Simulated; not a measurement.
# I2Cl2O2, r2SCAN: a self-consistent calculation at fixed positions

Program: an electronic-structure code (development build), plane waves with its own PAW datasets. The cell is a known structure type with other elements put in, at an estimated volume. It was generated, and needn't be a real material.

## Input

Lengths are in Å, energies in eV and positions fractional. Keys for the starting density, mixing and convergence are left out.

```yaml
crystal:
  lattice:
    - [4.435105, 0.0, 0.0]
    - [0.0, 3.871917, 0.0]
    - [0.0, 0.0, 9.280868]
  atoms:
    - { symbol: I, position: [0.0, 0.5, 0.1148] }
    - { symbol: I, position: [0.5, 0.0, 0.8852] }
    - { symbol: Cl, position: [0.0, 0.0, 0.3279] }
    - { symbol: Cl, position: [0.5, 0.5, 0.6721] }
    - { symbol: O, position: [0.0, 0.0, 0.9542] }
    - { symbol: O, position: [0.5, 0.5, 0.0458] }
kpoints:
  mp_grid: { grid: [4, 5, 2], shift: [0.5, 0.5, 0.0] }
magnetization:
  spin_polarized: false
scf:
  occupations: { method: fermi_dirac, width: 0.1223 }
  lower_state_search: "off"
hamiltonian:
  pseudopotentials: { kind: paw }
  xc: r2scan
basis:
  ecutwfc: 500
```

## Result

- Free energy: -18352.1210 eV per cell, -3058.6868 eV per atom (its zero depends on the PAW datasets)
- Energy extrapolated to zero smearing: -18352.0247 eV per cell
- Valence electrons: 60
- k-points at the start of the run: 12
- Spin: not polarised

Electrons near each atom are the smooth valence density's integral over a sphere (radii in Å: I 1.40, Cl 1.28, O 0.95). The spheres may overlap, only waves up to 11 Å⁻¹ are summed, and the values aren't ionic charges.

| Atom | Electrons |
|---|---|
| I 1 | 14.80 |
| I 2 | 14.80 |
| Cl 3 | 6.09 |
| Cl 4 | 6.09 |
| O 5 | 5.49 |
| O 6 | 5.49 |

Long-wave Fourier components of the smooth valence density, as its integral over the cell times exp(-iG·r), in electrons:

| h k l | d, Å | Re | Im |
|---|---|---|---|
| 0 0 1 | 9.281 | 28.6 | 0.00 |
| 0 0 2 | 4.640 | 6.38 | 0.00 |
| 1 0 1 | 4.002 | 0.00 | -21.5 |
| 1 0 -1 | 4.002 | 0.00 | 21.5 |
| 0 1 1 | 3.573 | 0.00 | 10.0 |
| 0 1 -1 | 3.573 | 0.00 | -10.0 |
| 1 0 2 | 3.206 | 0.00 | -9.61 |
| 1 0 -2 | 3.206 | 0.00 | 9.61 |
| 0 0 3 | 3.094 | 1.72 | 0.00 |
| 0 1 2 | 2.973 | 0.00 | 30.0 |
| 0 1 -2 | 2.973 | 0.00 | -30.0 |
| 1 1 0 | 2.917 | -4.22 | 0.00 |
| 1 -1 0 | 2.917 | -4.22 | 0.00 |
| 1 1 1 | 2.783 | -8.87 | 0.00 |

This state isn't known to be the ground state.
